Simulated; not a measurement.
# V2B2O6, a composed functional: a self-consistent calculation at fixed positions

Program: an electronic-structure code (development build), plane waves with its own PAW datasets. The cell is a known structure type with other elements put in, at an estimated volume. It was generated, and needn't be a real material.

## Input

Lengths are in Å, energies in eV and positions fractional. Keys for the starting density, mixing and convergence are left out.

```yaml
crystal:
  lattice:
    - [4.4622111, 0.0, 0.0]
    - [-2.23110555, 3.86439366, 0.0]
    - [-2.23110555, 1.28813155, 4.58003961]
  atoms:
    - { symbol: V, position: [0.0, 0.0, 0.0] }
    - { symbol: V, position: [0.5, 0.5, 0.5] }
    - { symbol: B, position: [0.25, 0.75, 0.75] }
    - { symbol: B, position: [0.75, 0.25, 0.25] }
    - { symbol: O, position: [0.94099, 0.75, 0.75] }
    - { symbol: O, position: [0.25, 0.44099, 0.75] }
    - { symbol: O, position: [0.55901, 0.05901, 0.75] }
    - { symbol: O, position: [0.05901, 0.25, 0.25] }
    - { symbol: O, position: [0.75, 0.55901, 0.25] }
    - { symbol: O, position: [0.44099, 0.94099, 0.25] }
kpoints:
  mp_grid: { grid: [5, 5, 4], shift: [0.0, 0.0, 0.5] }
magnetization:
  spin_polarized: false
scf:
  occupations: { method: fermi_dirac }
  lower_state_search: "off"
hamiltonian:
  pseudopotentials: { kind: paw }
  xc: { exchange: r2scan, correlation: pbe }
basis:
  ecutwfc: 500
```

## Result

- Free energy: -9566.3937 eV per cell, -956.6394 eV per atom (its zero depends on the PAW datasets)
- Energy extrapolated to zero smearing: -9566.2236 eV per cell
- Valence electrons: 68
- k-points at the start of the run: 30
- Spin: not polarised

Electrons near each atom are the smooth valence density's integral over a sphere (radii in Å: V 1.40, B 1.15, O 0.95). The spheres may overlap, only waves up to 11 Å⁻¹ are summed, and the values aren't ionic charges.

| Atom | Electrons |
|---|---|
| V 1 | 13.52 |
| V 2 | 13.52 |
| B 3 | 5.30 |
| B 4 | 5.30 |
| O 5 | 6.04 |
| O 6 | 6.04 |
| O 7 | 6.04 |
| O 8 | 6.04 |
| O 9 | 6.04 |
| O 10 | 6.04 |

Long-wave Fourier components of the smooth valence density, as its integral over the cell times exp(-iG·r), in electrons:

| h k l | d, Å | Re | Im |
|---|---|---|---|
| 1 0 -1 | 3.368 | 12.5 | 0.00 |
| 1 -1 0 | 3.368 | 12.5 | 0.00 |
| 0 1 1 | 3.368 | 12.5 | 0.00 |
| 1 0 1 | 2.567 | 18.7 | 0.00 |
| 1 -1 -2 | 2.567 | 18.7 | 0.00 |
| 0 1 -1 | 2.567 | 18.7 | 0.00 |
| 0 0 2 | 2.290 | -9.96 | 0.00 |
| 2 -1 -1 | 2.231 | 3.71 | 0.00 |
| 1 1 0 | 2.231 | 3.71 | 0.00 |
| 1 -2 -1 | 2.231 | 3.71 | 0.00 |
| 1 1 1 | 2.006 | -15.8 | 0.00 |
| 1 1 -1 | 2.006 | 15.8 | 0.00 |
| 1 -2 0 | 2.006 | -15.8 | 0.00 |
| 2 -1 0 | 2.006 | 15.8 | 0.00 |

This state isn't known to be the ground state.
